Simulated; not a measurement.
# Ca3Au3Sb2, r2SCAN: a self-consistent calculation at fixed positions

Program: an electronic-structure code (development build), plane waves with its own PAW datasets. The cell is a known structure type with other elements put in, at an estimated volume. It was generated, and needn't be a real material.

## Input

Lengths are in Å, energies in eV and positions fractional. Keys for the starting density, mixing and convergence are left out.

```yaml
crystal:
  lattice:
    - [5.83516, 0.0, 0.0]
    - [-2.91758, 5.053401, 0.0]
    - [-2.91758, 1.684467, 6.753393]
  atoms:
    - { symbol: Ca, position: [0.5, 0.5, 0.5] }
    - { symbol: Au, position: [0.5, 0.0, 0.0] }
    - { symbol: Au, position: [0.0, 0.5, 0.0] }
    - { symbol: Au, position: [0.5, 0.5, 0.0] }
    - { symbol: Sb, position: [0.2423, 0.7577, 0.7269] }
    - { symbol: Sb, position: [0.7577, 0.2423, 0.2731] }
    - { symbol: Ca, position: [0.0807, 0.9193, 0.2421] }
    - { symbol: Ca, position: [0.9193, 0.0807, 0.7579] }
kpoints:
  mp_grid: { grid: [4, 4, 3], shift: [0.0, 0.0, 0.5] }
magnetization:
  spin_polarized: false
scf:
  occupations: { method: fermi_dirac }
  lower_state_search: "off"
hamiltonian:
  pseudopotentials: { kind: paw }
  xc: r2scan
basis:
  ecutwfc: 500
```

## Result

- Free energy: -57957.3407 eV per cell, -7244.6676 eV per atom (its zero depends on the PAW datasets)
- Energy extrapolated to zero smearing: -57957.2715 eV per cell
- Valence electrons: 117
- k-points at the start of the run: 17
- Spin: not polarised

Electrons near each atom are the smooth valence density's integral over a sphere (radii in Å: Ca 1.40, Au 1.40, Sb 1.40). The spheres may overlap, only waves up to 11 Å⁻¹ are summed, and the values aren't ionic charges.

| Atom | Electrons |
|---|---|
| Ca 1 | 8.29 |
| Au 2 | 18.10 |
| Au 3 | 18.10 |
| Au 4 | 18.10 |
| Sb 5 | 13.47 |
| Sb 6 | 13.47 |
| Ca 7 | 8.41 |
| Ca 8 | 8.41 |

Long-wave Fourier components of the smooth valence density, as its integral over the cell times exp(-iG·r), in electrons:

| h k l | d, Å | Re | Im |
|---|---|---|---|
| 0 0 1 | 6.753 | 40.0 | 0.00 |
| 1 0 0 | 4.903 | -8.73 | 0.00 |
| 1 -1 -1 | 4.903 | -8.74 | 0.00 |
| 0 1 0 | 4.903 | -8.73 | 0.00 |
| 0 1 1 | 4.522 | -23.3 | 0.00 |
| 1 0 -1 | 4.522 | -23.3 | 0.00 |
| 1 -1 0 | 4.522 | -23.3 | 0.00 |
| 1 0 1 | 3.577 | 7.14 | 0.00 |
| 1 -1 -2 | 3.577 | 7.14 | 0.00 |
| 0 1 -1 | 3.577 | 7.14 | 0.00 |
| 0 0 2 | 3.377 | 14.0 | 0.00 |
| 0 1 2 | 3.161 | -22.7 | 0.00 |
| 1 0 -2 | 3.161 | -22.7 | 0.00 |
| 1 -1 1 | 3.161 | -22.8 | 0.00 |

This state isn't known to be the ground state.
